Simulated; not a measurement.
# BiRbF6, revPBE: a self-consistent calculation at fixed positions

Program: an electronic-structure code (development build), plane waves with its own PAW datasets. The cell is a known structure type with other elements put in, at an estimated volume, with no exact symmetry. It was generated, and needn't be a real material.

## Input

Lengths are in Å, energies in eV and positions fractional. Keys for the starting density, mixing and convergence are left out.

```yaml
crystal:
  lattice:
    - [3.69911735, 2.21048932, 2.67825152]
    - [-3.78312902, 2.24605188, 2.77133419]
    - [-0.01120751, -4.11259051, 2.43359855]
  atoms:
    - { symbol: Bi, position: [0.991374, 0.005571, 0.99974] }
    - { symbol: Rb, position: [0.498793, 0.500644, 0.496933] }
    - { symbol: F, position: [0.718076, 0.780698, 0.099139] }
    - { symbol: F, position: [0.107171, 0.715276, 0.784663] }
    - { symbol: F, position: [0.784439, 0.100404, 0.716881] }
    - { symbol: F, position: [0.286054, 0.217444, 0.901337] }
    - { symbol: F, position: [0.895451, 0.286089, 0.21474] }
    - { symbol: F, position: [0.207715, 0.902893, 0.27484] }
kpoints:
  mp_grid: { grid: [4, 4, 4], shift: [0.0, 0.0, 0.5] }
magnetization:
  spin_polarized: false
scf:
  occupations: { method: fermi_dirac, width: 0.0152 }
  lower_state_search: "off"
hamiltonian:
  pseudopotentials: { kind: paw }
  xc: revpbe
basis:
  ecutwfc: 420
```

## Result

- Free energy: -20536.1060 eV per cell, -2567.0132 eV per atom (its zero depends on the PAW datasets)
- Energy extrapolated to zero smearing: -20536.1060 eV per cell
- Valence electrons: 66
- k-points at the start of the run: 32
- Spin: not polarised

Electrons near each atom are the smooth valence density's integral over a sphere (radii in Å: Bi 1.40, Rb 1.40, F 0.96). The spheres may overlap, only waves up to 11 Å⁻¹ are summed, and the values aren't ionic charges.

| Atom | Electrons |
|---|---|
| Bi 1 | 15.01 |
| Rb 2 | 7.48 |
| F 3 | 6.81 |
| F 4 | 6.80 |
| F 5 | 6.91 |
| F 6 | 6.78 |
| F 7 | 6.85 |
| F 8 | 6.89 |

Long-wave Fourier components of the smooth valence density, as its integral over the cell times exp(-iG·r), in electrons:

| h k l | d, Å | Re | Im |
|---|---|---|---|
| 0 1 0 | 5.161 | 14.9 | -0.42 |
| 1 0 0 | 5.031 | 15.2 | 0.54 |
| 0 0 1 | 4.724 | 15.5 | -0.16 |
| 1 -1 0 | 3.740 | 11.8 | 0.53 |
| 0 1 -1 | 3.685 | 11.8 | -0.24 |
| 1 0 -1 | 3.659 | 11.2 | 0.54 |
| 1 1 0 | 3.479 | 15.9 | 0.34 |
| 0 1 1 | 3.314 | 15.0 | -0.08 |
| 1 0 1 | 3.262 | 15.0 | -0.11 |
| 1 1 -1 | 3.028 | 11.0 | 0.04 |
| 1 -1 -1 | 2.944 | 11.2 | 0.76 |
| 1 -1 1 | 2.921 | 9.78 | -0.22 |
| 1 1 1 | 2.619 | -20.9 | -0.10 |
| 0 2 0 | 2.580 | -5.16 | -0.58 |

This state isn't known to be the ground state.
